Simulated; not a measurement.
# ZnNa4P2, a composed functional: a self-consistent calculation at fixed positions

Program: an electronic-structure code (development build), plane waves with its own PAW datasets. The cell is a known structure type with other elements put in, then strained and with its atoms displaced. It was generated, and needn't be a real material.

## Input

Lengths are in Å, energies in eV and positions fractional. Keys for the starting density, mixing and convergence are left out.

```yaml
crystal:
  lattice:
    - [2.797001, 4.84128, -0.0099]
    - [-2.7961, 4.84076, 0.015346]
    - [-2.836373, 1.618388, 8.908711]
  atoms:
    - { symbol: Zn, position: [0.014836, 0.96731, 0.991976] }
    - { symbol: Na, position: [0.374516, 0.256849, 0.142947] }
    - { symbol: Na, position: [0.567171, 0.816015, 0.821187] }
    - { symbol: P, position: [0.124669, 0.834213, 0.216988] }
    - { symbol: P, position: [0.85149, 0.204894, 0.731004] }
    - { symbol: Na, position: [0.203287, 0.6156, 0.61956] }
    - { symbol: Na, position: [0.813565, 0.41782, 0.365383] }
kpoints:
  mp_grid: { grid: [3, 3, 1], shift: [0, 0, 0] }
magnetization:
  spin_polarized: false
scf:
  occupations: { method: fermi_dirac }
hamiltonian:
  pseudopotentials: { kind: paw }
  xc: { preset: r2scan0, exx: 0.383 }
basis:
  ecutwfc: 500
```

## Result

The hybrid ran on the mesh above. Its free energy and density were then corrected to a 4×4×2 mesh, by adding the change that an r2SCAN run showed between the two meshes.

- Free energy: -10795.8037 eV per cell, -1542.2577 eV per atom (its zero depends on the PAW datasets)
- Valence electrons: 58
- k-points at the start of the run: 5
- Spin: not polarised

Electrons near each atom are the smooth valence density's integral over a sphere (radii in Å: Zn 1.40, Na 1.40, P 1.39). The spheres may overlap, only waves up to 11 Å⁻¹ are summed, and the values aren't ionic charges.

| Atom | Electrons |
|---|---|
| Zn 1 | 11.55 |
| Na 2 | 8.15 |
| Na 3 | 8.13 |
| P 4 | 4.55 |
| P 5 | 4.26 |
| Na 6 | 8.13 |
| Na 7 | 8.10 |

Long-wave Fourier components of the smooth valence density, as its integral over the cell times exp(-iG·r), in electrons:

| h k l | d, Å | Re | Im |
|---|---|---|---|
| 0 0 1 | 8.895 | 8.92 | 1.14 |
| 0 1 1 | 4.772 | 7.78 | 4.06 |
| 1 1 0 | 4.762 | 10.3 | 0.68 |
| 1 0 0 | 4.760 | 7.65 | -3.16 |
| 1 0 -1 | 4.563 | 2.38 | -0.51 |
| 1 1 1 | 4.552 | 2.34 | 3.54 |
| 0 1 0 | 4.540 | 3.03 | 2.36 |
| 0 0 2 | 4.447 | -3.56 | -2.81 |
| 0 1 2 | 3.935 | 2.06 | 2.38 |
| 1 1 -1 | 3.916 | 1.19 | 1.65 |
| 1 0 1 | 3.906 | -1.02 | -5.34 |
| 1 0 -2 | 3.600 | 31.5 | -3.45 |
| 1 1 2 | 3.588 | 31.1 | 2.13 |
| 0 1 -1 | 3.571 | 30.9 | -3.82 |

This state isn't known to be the ground state.
